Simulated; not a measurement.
# La4S8Cu4, PBEsol: a self-consistent calculation at fixed positions

Program: an electronic-structure code (development build), plane waves with its own PAW datasets. The cell is strained, with displaced atoms. It was generated, and needn't be a real material.

## Input

Lengths are in Å, energies in eV and positions fractional. Keys for the starting density, mixing and convergence are left out.

```yaml
crystal:
  lattice:
    - [6.69071, 0.031133, 0.015227]
    - [0.034387, 7.248505, -0.033962]
    - [-1.047602, -0.03675, 6.791247]
  atoms:
    - { symbol: La, position: [0.803346, 0.051595, 0.198993] }
    - { symbol: La, position: [0.192152, 0.557509, 0.301755] }
    - { symbol: La, position: [0.194827, 0.94931, 0.801298] }
    - { symbol: La, position: [0.812322, 0.448981, 0.695958] }
    - { symbol: S, position: [0.41274, 0.622816, 0.725401] }
    - { symbol: S, position: [0.578332, 0.123855, 0.78087] }
    - { symbol: S, position: [0.582229, 0.384595, 0.279241] }
    - { symbol: S, position: [0.414773, 0.883201, 0.217072] }
    - { symbol: Cu, position: [0.412316, 0.15264, 0.442204] }
    - { symbol: Cu, position: [0.585409, 0.649959, 0.062136] }
    - { symbol: Cu, position: [0.587757, 0.84844, 0.56789] }
    - { symbol: Cu, position: [0.412073, 0.346586, 0.934032] }
    - { symbol: S, position: [0.083119, 0.224058, 0.511288] }
    - { symbol: S, position: [0.921515, 0.727465, 0.004164] }
    - { symbol: S, position: [0.912867, 0.76695, 0.494706] }
    - { symbol: S, position: [0.088307, 0.272615, 0.000959] }
kpoints:
  mp_grid: { grid: [3, 3, 3], shift: [0.5, 0.0, 0.5] }
magnetization:
  spin_polarized: false
scf:
  occupations: { method: fermi_dirac }
  lower_state_search: "off"
hamiltonian:
  pseudopotentials: { kind: paw }
  xc: pbesol
basis:
  ecutwfc: 420
```

## Result

- Free energy: -58103.2242 eV per cell, -3631.4515 eV per atom (its zero depends on the PAW datasets)
- Energy extrapolated to zero smearing: -58103.2240 eV per cell
- Valence electrons: 168
- k-points at the start of the run: 14
- Spin: not polarised

Electrons near each atom are the smooth valence density's integral over a sphere (radii in Å: La 1.40, S 1.32, Cu 1.40). The spheres may overlap, only waves up to 11 Å⁻¹ are summed, and the values aren't ionic charges.

| Atom | Electrons |
|---|---|
| La 1 | 8.18 |
| La 2 | 8.19 |
| La 3 | 8.21 |
| La 4 | 8.18 |
| S 5 | 5.41 |
| S 6 | 5.43 |
| S 7 | 5.40 |
| S 8 | 5.40 |
| Cu 9 | 18.57 |
| Cu 10 | 18.59 |
| Cu 11 | 18.56 |
| Cu 12 | 18.65 |
| S 13 | 5.42 |
| S 14 | 5.42 |
| S 15 | 5.42 |
| S 16 | 5.42 |

Long-wave Fourier components of the smooth valence density, as its integral over the cell times exp(-iG·r), in electrons:

| h k l | d, Å | Re | Im |
|---|---|---|---|
| 0 1 0 | 7.248 | -0.09 | 0.05 |
| 0 0 1 | 6.793 | 0.07 | 1.47 |
| 1 0 0 | 6.615 | -48.8 | -0.80 |
| 1 0 -1 | 5.141 | -1.20 | 0.43 |
| 0 1 -1 | 4.980 | -28.5 | -0.23 |
| 0 1 1 | 4.934 | -26.6 | 0.83 |
| 1 1 0 | 4.905 | -23.5 | 0.14 |
| 1 -1 0 | 4.867 | 22.8 | -0.64 |
| 1 0 1 | 4.419 | 0.28 | -1.31 |
| 1 1 -1 | 4.220 | 20.9 | 1.37 |
| 1 -1 -1 | 4.167 | 21.3 | 0.26 |
| 1 -1 1 | 3.775 | 33.2 | 0.68 |
| 1 1 1 | 3.772 | 34.4 | -1.47 |
| 0 2 0 | 3.624 | -16.7 | -0.95 |

This state isn't known to be the ground state.
